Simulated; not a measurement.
# Mn3NiN, PBE0: a self-consistent calculation at fixed positions

Program: an electronic-structure code (development build), plane waves with its own PAW datasets. The cell is a crystal's, with a point defect. It was generated, and needn't be a real material.

## Input

Lengths are in Å, energies in eV and positions fractional. Keys for the starting density, mixing and convergence are left out.

```yaml
crystal:
  lattice:
    - [3.809497, 0.05088, 0.0896]
    - [0.05088, 3.789493, -0.041181]
    - [0.0896, -0.041181, 3.982006]
  atoms:
    - { symbol: Mn, position: [0.976834, 0.001109, 0.009327], spin: 4.5 }
    - { symbol: Ni, position: [0.998608, 0.512057, 0.50455], spin: 2.0 }
    - { symbol: Mn, position: [0.510174, 0.979538, 0.510596], spin: 4.5 }
    - { symbol: Mn, position: [0.515246, 0.514893, 0.97409], spin: 4.5 }
    - { symbol: "N", position: [0.500425, 0.475503, 0.508148] }
kpoints:
  mp_grid: { grid: [5, 5, 5], shift: [0, 0, 0] }
magnetization:
  spin_polarized: true
scf:
  occupations: { method: fermi_dirac }
hamiltonian:
  pseudopotentials: { kind: paw }
  xc: pbe0
basis:
  ecutwfc: 420
```

## Result

- Free energy: -17916.7068 eV per cell, -3583.3414 eV per atom (its zero depends on the PAW datasets)
- Energy extrapolated to zero smearing: -17916.7022 eV per cell
- Valence electrons: 68
- k-points at the start of the run: 63
- Spin: collinear
- Total spin moment of the cell: about 2.9 μB

Electrons near each atom are the smooth valence density's integral over a sphere (radii in Å: Mn 1.40, Ni 1.38, N 1.02). The spheres may overlap, only waves up to 11 Å⁻¹ are summed, and the values aren't ionic charges. The spin moments are the program's own, from other spheres that don't overlap.

| Atom | Electrons | Spin moment, μB |
|---|---|---|
| Mn 1 | 14.25 | -4.29 |
| Ni 2 | 18.33 | 0.12 |
| Mn 3 | 15.12 | 3.15 |
| Mn 4 | 14.90 | 3.15 |
| N 5 | 5.26 | -0.09 |

Long-wave Fourier components of the smooth valence density, as the integral over the cell of the density times exp(-iG·r), in electrons:

| h k l | d, Å | Re | Im |
|---|---|---|---|
| 0 0 1 | 3.978 | -7.48 | 2.70 |
| 1 0 0 | 3.805 | -0.64 | 3.73 |
| 0 1 0 | 3.788 | -7.20 | 3.07 |
| 1 0 1 | 2.816 | -0.28 | -1.02 |
| 0 1 -1 | 2.774 | 6.75 | 1.15 |
| 1 1 0 | 2.722 | -0.53 | 0.26 |
| 0 1 1 | 2.713 | 6.20 | -2.95 |
| 1 0 -1 | 2.688 | -0.16 | 4.14 |
| 1 -1 0 | 2.648 | -0.26 | 1.67 |
| 1 1 1 | 2.265 | 34.2 | -0.92 |
| 1 -1 1 | 2.255 | 33.7 | 1.17 |
| 1 1 -1 | 2.229 | 33.1 | -1.13 |
| 1 -1 -1 | 2.158 | 32.5 | 0.85 |
| 0 0 2 | 1.989 | 34.4 | -0.27 |

This state isn't known to be the ground state.
